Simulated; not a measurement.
# Cr7Se7, r2SCAN: a self-consistent calculation at fixed positions

Program: an electronic-structure code (development build), plane waves with its own PAW datasets. The cell is a crystal's, with a point defect. It was generated, and needn't be a real material.

## Input

Lengths are in Å, energies in eV and positions fractional. Keys for the starting density, mixing and convergence are left out.

```yaml
crystal:
  lattice:
    - [-0.105667, 3.741716, 6.078663]
    - [6.44994, -3.73919, 0.027447]
    - [6.454604, 3.747201, 0.025727]
  atoms:
    - { symbol: Cr, position: [0.019616, 0.499816, 0.44409] }
    - { symbol: Cr, position: [0.990611, 0.989809, 0.507104] }
    - { symbol: Cr, position: [0.96987, 0.494378, 0.01026] }
    - { symbol: Cr, position: [0.45307, 0.233415, 0.272185] }
    - { symbol: Cr, position: [0.528529, 0.745724, 0.786615] }
    - { symbol: Cr, position: [0.534767, 0.771236, 0.216524] }
    - { symbol: Cr, position: [0.474, 0.309482, 0.719011] }
    - { symbol: Se, position: [0.25388, 0.24424, 0.082349] }
    - { symbol: Se, position: [0.785989, 0.747284, 0.889442] }
    - { symbol: Se, position: [0.248203, 0.795593, 0.559993] }
    - { symbol: Se, position: [0.768176, 0.195996, 0.442509] }
    - { symbol: Se, position: [0.257701, 0.253024, 0.552845] }
    - { symbol: Se, position: [0.724771, 0.200348, 0.930646] }
    - { symbol: Se, position: [0.275585, 0.806557, 0.043526] }
kpoints:
  mp_grid: { grid: [3, 3, 3], shift: [0.5, 0.5, 0.5] }
magnetization:
  spin_polarized: false
scf:
  occupations: { method: methfessel_paxton, width: 0.014 }
  lower_state_search: "off"
hamiltonian:
  pseudopotentials: { kind: paw }
  xc: r2scan
basis:
  ecutwfc: 500
```

## Result

- Free energy: -62015.8736 eV per cell, -4429.7053 eV per atom (its zero depends on the PAW datasets)
- Energy extrapolated to zero smearing: -62015.8737 eV per cell
- Valence electrons: 210
- k-points at the start of the run: 14
- Spin: not polarised

Electrons near each atom are the smooth valence density's integral over a sphere (radii in Å: Cr 1.40, Se 1.40). The spheres may overlap, only waves up to 11 Å⁻¹ are summed, and the values aren't ionic charges.

| Atom | Electrons |
|---|---|
| Cr 1 | 13.02 |
| Cr 2 | 13.54 |
| Cr 3 | 13.02 |
| Cr 4 | 13.47 |
| Cr 5 | 13.29 |
| Cr 6 | 12.95 |
| Cr 7 | 13.10 |
| Se 8 | 15.23 |
| Se 9 | 15.47 |
| Se 10 | 15.06 |
| Se 11 | 15.20 |
| Se 12 | 15.29 |
| Se 13 | 15.03 |
| Se 14 | 15.13 |

Long-wave Fourier components of the smooth valence density, as the integral over the cell of the density times exp(-iG·r), in electrons:

| h k l | d, Å | Re | Im |
|---|---|---|---|
| 0 1 1 | 6.452 | -24.5 | 18.7 |
| 1 0 0 | 6.080 | -12.1 | -14.0 |
| 0 0 1 | 5.735 | -0.33 | 4.42 |
| 1 -1 0 | 5.729 | -11.9 | -1.99 |
| 1 0 1 | 5.701 | -28.3 | 12.3 |
| 0 1 0 | 5.698 | 3.85 | -13.0 |
| 1 -1 -1 | 4.455 | -8.21 | -13.5 |
| 1 1 1 | 4.395 | -27.5 | -2.83 |
| 1 -1 1 | 3.743 | -2.45 | 12.8 |
| 0 1 2 | 3.579 | 4.50 | -15.5 |
| 1 -2 -1 | 3.575 | -11.6 | 0.43 |
| 1 1 2 | 3.555 | 1.84 | -0.25 |
| 0 2 1 | 3.552 | -25.1 | -9.80 |
| 1 0 -1 | 3.447 | -2.91 | 16.2 |

This state isn't known to be the ground state. Spin polarisation was switched off, and a magnetic state may lie much lower.
